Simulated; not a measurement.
# Cl8Li6Co, PBE: a self-consistent calculation at fixed positions

Program: an electronic-structure code (development build), plane waves with its own PAW datasets. The cell is strained, with displaced atoms. It was generated, and needn't be a real material.

## Input

Lengths are in Å, energies in eV and positions fractional. Keys for the starting density, mixing and convergence are left out.

```yaml
crystal:
  lattice:
    - [0.019085, 5.076564, 5.033396]
    - [5.054464, 0.00913, 5.04335]
    - [5.053716, 5.08577, 0.009879]
  atoms:
    - { symbol: Cl, position: [0.748236, 0.245247, 0.225081] }
    - { symbol: Cl, position: [0.215404, 0.761099, 0.268883] }
    - { symbol: Cl, position: [0.26043, 0.721195, 0.770305] }
    - { symbol: Cl, position: [0.699311, 0.274812, 0.770595] }
    - { symbol: Cl, position: [0.253205, 0.23991, 0.749049] }
    - { symbol: Cl, position: [0.743798, 0.833427, 0.235991] }
    - { symbol: Cl, position: [0.201175, 0.271688, 0.278036] }
    - { symbol: Cl, position: [0.746714, 0.745066, 0.729301] }
    - { symbol: Li, position: [0.496605, 0.027207, 0.977157] }
    - { symbol: Li, position: [0.508734, 0.037303, 0.474036] }
    - { symbol: Li, position: [0.981866, 0.515059, 0.50691] }
    - { symbol: Li, position: [0.970118, 0.54293, 0.973465] }
    - { symbol: Li, position: [0.466081, 0.542624, 0.026532] }
    - { symbol: Li, position: [0.004959, 0.997536, 0.503362] }
    - { symbol: Co, position: [0.970776, 0.010047, 0.023222] }
kpoints:
  mp_grid: { grid: [3, 3, 3], shift: [0.5, 0.5, 0.0] }
magnetization:
  spin_polarized: false
scf:
  occupations: { method: fermi_dirac }
  lower_state_search: "off"
hamiltonian:
  pseudopotentials: { kind: paw }
  xc: pbe
basis:
  ecutwfc: 420
```

## Result

- Free energy: -15011.6971 eV per cell, -1000.7798 eV per atom (its zero depends on the PAW datasets)
- Energy extrapolated to zero smearing: -15011.6106 eV per cell
- Valence electrons: 91
- k-points at the start of the run: 14
- Spin: not polarised

Electrons near each atom are the smooth valence density's integral over a sphere (radii in Å: Cl 1.28, Li 1.40, Co 1.39). The spheres may overlap, only waves up to 11 Å⁻¹ are summed, and the values aren't ionic charges.

| Atom | Electrons |
|---|---|
| Cl 1 | 6.33 |
| Cl 2 | 6.28 |
| Cl 3 | 6.23 |
| Cl 4 | 6.23 |
| Cl 5 | 6.24 |
| Cl 6 | 6.43 |
| Cl 7 | 6.28 |
| Cl 8 | 6.31 |
| Li 9 | 2.76 |
| Li 10 | 3.04 |
| Li 11 | 2.90 |
| Li 12 | 2.68 |
| Li 13 | 2.86 |
| Li 14 | 2.71 |
| Co 15 | 16.70 |

Long-wave Fourier components of the smooth valence density, as its integral over the cell times exp(-iG·r), in electrons:

| h k l | d, Å | Re | Im |
|---|---|---|---|
| 1 1 1 | 5.848 | 20.3 | -1.54 |
| 0 1 0 | 5.834 | 16.4 | -1.24 |
| 0 0 1 | 5.832 | 15.6 | -1.96 |
| 1 0 0 | 5.818 | 15.4 | 3.05 |
| 1 0 1 | 5.077 | 10.1 | -1.61 |
| 0 1 1 | 5.045 | 9.78 | -7.18 |
| 1 1 0 | 5.033 | 10.9 | 6.53 |
| 1 1 2 | 3.585 | 9.18 | -4.56 |
| 0 1 -1 | 3.574 | 10.3 | 4.85 |
| 2 1 1 | 3.574 | 9.79 | 3.93 |
| 1 -1 0 | 3.572 | 8.86 | 3.80 |
| 1 2 1 | 3.570 | 11.5 | 0.19 |
| 1 0 -1 | 3.556 | 7.85 | 8.76 |
| 2 1 2 | 3.061 | 15.5 | -0.37 |

This state isn't known to be the ground state.
